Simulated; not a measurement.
# Zn6Si2O7, r2SCAN: a self-consistent calculation at fixed positions

Program: an electronic-structure code (development build), plane waves with its own PAW datasets. The cell is a known structure type with other elements put in, at an estimated volume. It was generated, and needn't be a real material.

## Input

Lengths are in Å, energies in eV and positions fractional. Keys for the starting density, mixing and convergence are left out.

```yaml
crystal:
  lattice:
    - [5.225206, 3.412942, 0.0]
    - [5.225206, -3.412942, 0.0]
    - [1.971905, 0.0, -4.947628]
  atoms:
    - { symbol: Zn, position: [0.114, 0.114, 0.951] }
    - { symbol: Zn, position: [0.886, 0.886, 0.049] }
    - { symbol: Zn, position: [0.3578, 0.8732, 0.4211] }
    - { symbol: Zn, position: [0.1268, 0.6422, 0.5789] }
    - { symbol: Zn, position: [0.6422, 0.1268, 0.5789] }
    - { symbol: Zn, position: [0.8732, 0.3578, 0.4211] }
    - { symbol: Si, position: [0.6491, 0.6491, 0.895] }
    - { symbol: Si, position: [0.3509, 0.3509, 0.105] }
    - { symbol: O, position: [0.303, 0.303, 0.887] }
    - { symbol: O, position: [0.697, 0.697, 0.113] }
    - { symbol: O, position: [0.479, 0.143, 0.272] }
    - { symbol: O, position: [0.857, 0.521, 0.728] }
    - { symbol: O, position: [0.521, 0.857, 0.728] }
    - { symbol: O, position: [0.143, 0.479, 0.272] }
    - { symbol: O, position: [0.5, 0.5, 0.0] }
kpoints:
  mp_grid: { grid: [3, 3, 4], shift: [0.0, 0.0, 0.5] }
magnetization:
  spin_polarized: false
scf:
  occupations: { method: fermi_dirac, width: 0.0132 }
  lower_state_search: "off"
hamiltonian:
  pseudopotentials: { kind: paw }
  xc: r2scan
basis:
  ecutwfc: 500
```

## Result

- Free energy: -25209.9980 eV per cell, -1680.6665 eV per atom (its zero depends on the PAW datasets)
- Energy extrapolated to zero smearing: -25209.9980 eV per cell
- Valence electrons: 122
- k-points at the start of the run: 12
- Spin: not polarised

Electrons near each atom are the smooth valence density's integral over a sphere (radii in Å: Zn 1.40, Si 1.40, O 0.95). The spheres may overlap, only waves up to 11 Å⁻¹ are summed, and the values aren't ionic charges.

| Atom | Electrons |
|---|---|
| Zn 1 | 11.45 |
| Zn 2 | 11.45 |
| Zn 3 | 11.45 |
| Zn 4 | 11.45 |
| Zn 5 | 11.45 |
| Zn 6 | 11.45 |
| Si 7 | 11.80 |
| Si 8 | 11.80 |
| O 9 | 6.07 |
| O 10 | 6.07 |
| O 11 | 6.08 |
| O 12 | 6.08 |
| O 13 | 6.08 |
| O 14 | 6.08 |
| O 15 | 6.34 |

Long-wave Fourier components of the smooth valence density, as its integral over the cell times exp(-iG·r), in electrons:

| h k l | d, Å | Re | Im |
|---|---|---|---|
| 0 1 0 | 5.584 | 1.01 | 0.00 |
| 1 0 0 | 5.584 | 1.01 | 0.00 |
| 0 0 1 | 4.948 | -2.04 | 0.00 |
| 1 1 0 | 4.854 | -12.0 | 0.00 |
| 1 1 1 | 4.366 | -1.41 | 0.00 |
| 0 1 1 | 4.170 | 1.79 | 0.00 |
| 1 0 1 | 4.170 | 1.79 | 0.00 |
| 1 -1 0 | 3.413 | -10.6 | 0.00 |
| 0 1 -1 | 3.365 | 4.89 | 0.00 |
| 1 0 -1 | 3.365 | 4.89 | 0.00 |
| 1 2 1 | 2.994 | -2.55 | 0.00 |
| 2 1 1 | 2.994 | -2.55 | 0.00 |
| 1 1 -1 | 2.960 | -0.30 | 0.00 |
| 1 2 0 | 2.924 | 3.42 | 0.00 |

This state isn't known to be the ground state.
